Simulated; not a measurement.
# TmRh2Ge2, PBE: a self-consistent calculation at fixed positions

Program: an electronic-structure code (development build), plane waves with its own PAW datasets. The cell matches entry 1538023 of the Crystallography Open Database, at 1.022 times its volume per atom.

## Input

Lengths are in Å, energies in eV and positions fractional. Keys for the starting density, mixing and convergence are left out.

```yaml
crystal:
  lattice:
    - [-2.04622256, 2.04622256, 5.10120314]
    - [2.04622256, -2.04622256, 5.10120314]
    - [2.04622256, 2.04622256, -5.10120314]
  atoms:
    - { symbol: Tm, position: [0.0, 0.0, 0.0], spin: 2, spin_axis: [0.3489, 0.3489, -0.86979] }
    - { symbol: Rh, position: [0.75, 0.25, 0.5], spin: -1, spin_axis: [0.3489, 0.3489, -0.86979] }
    - { symbol: Rh, position: [0.25, 0.75, 0.5], spin: 1, spin_axis: [0.3489, 0.3489, -0.86979] }
    - { symbol: Ge, position: [0.375, 0.375, 0.0] }
    - { symbol: Ge, position: [0.625, 0.625, 0.0] }
kpoints:
  mp_grid: { grid: [5, 5, 6], shift: [0.0, 0.0, 0.0] }
magnetization:
  noncollinear: true
  spin_orbit: false
scf:
  occupations: { method: fermi_dirac }
hamiltonian:
  pseudopotentials: { kind: paw }
  xc: pbe
basis:
  ecutwfc: 420
```

## Result

- Free energy: -34311.5000 eV per cell, -6862.3000 eV per atom (its zero depends on the PAW datasets)
- Energy extrapolated to zero smearing: -34311.3735 eV per cell
- Valence electrons: 85
- k-points at the start of the run: 48
- Spin: spinor wavefunctions
- Total spin moment of the cell: about (0.5, 0.5, -1.2) μB

Electrons near each atom are the smooth valence density's integral over a sphere (radii in Å: Tm 1.40, Rh 1.40, Ge 1.40). The spheres may overlap, only waves up to 11 Å⁻¹ are summed, and the values aren't ionic charges. The spin moments are the program's own, under a smooth weight round each atom that overlaps its neighbours', so an atom can show some of a neighbour's spin and they needn't add up to the total.

| Atom | Electrons | Spin moment (x, y, z), μB |
|---|---|---|
| Tm 1 | 20.89 | 0.46, 0.46, -1.16 |
| Rh 2 | 16.56 | 0.00, 0.00, 0.00 |
| Rh 3 | 16.56 | 0.00, 0.00, 0.00 |
| Ge 4 | 13.54 | 0.00, 0.00, 0.00 |
| Ge 5 | 13.54 | 0.00, 0.00, 0.00 |

Long-wave Fourier components of the smooth valence density, as its integral over the cell times exp(-iG·r), in electrons:

| h k l | d, Å | Re | Im |
|---|---|---|---|
| 1 1 -1 | 5.101 | -9.09 | 0.00 |
| 0 1 0 | 3.798 | 2.33 | 0.00 |
| 0 1 -1 | 3.798 | 2.32 | 0.00 |
| 1 0 0 | 3.798 | 2.33 | 0.00 |
| 1 0 -1 | 3.798 | 2.32 | 0.00 |
| 0 0 1 | 2.894 | 13.5 | 0.00 |
| 1 -1 0 | 2.894 | 13.5 | 0.00 |
| 1 2 -2 | 2.616 | 27.0 | 0.00 |
| 1 2 -1 | 2.616 | 27.0 | 0.00 |
| 2 1 -2 | 2.616 | 27.0 | 0.00 |
| 2 1 -1 | 2.616 | 27.0 | 0.00 |
| 2 2 -2 | 2.551 | 14.8 | 0.00 |
| 0 2 -1 | 2.517 | 32.1 | 0.00 |
| 1 1 0 | 2.517 | 32.1 | 0.00 |

A later search on this cell and these settings reached a state 1.9 meV per atom lower, so the state above isn't the ground state. An open f shell has many self-consistent states, and a run often ends in a higher one.
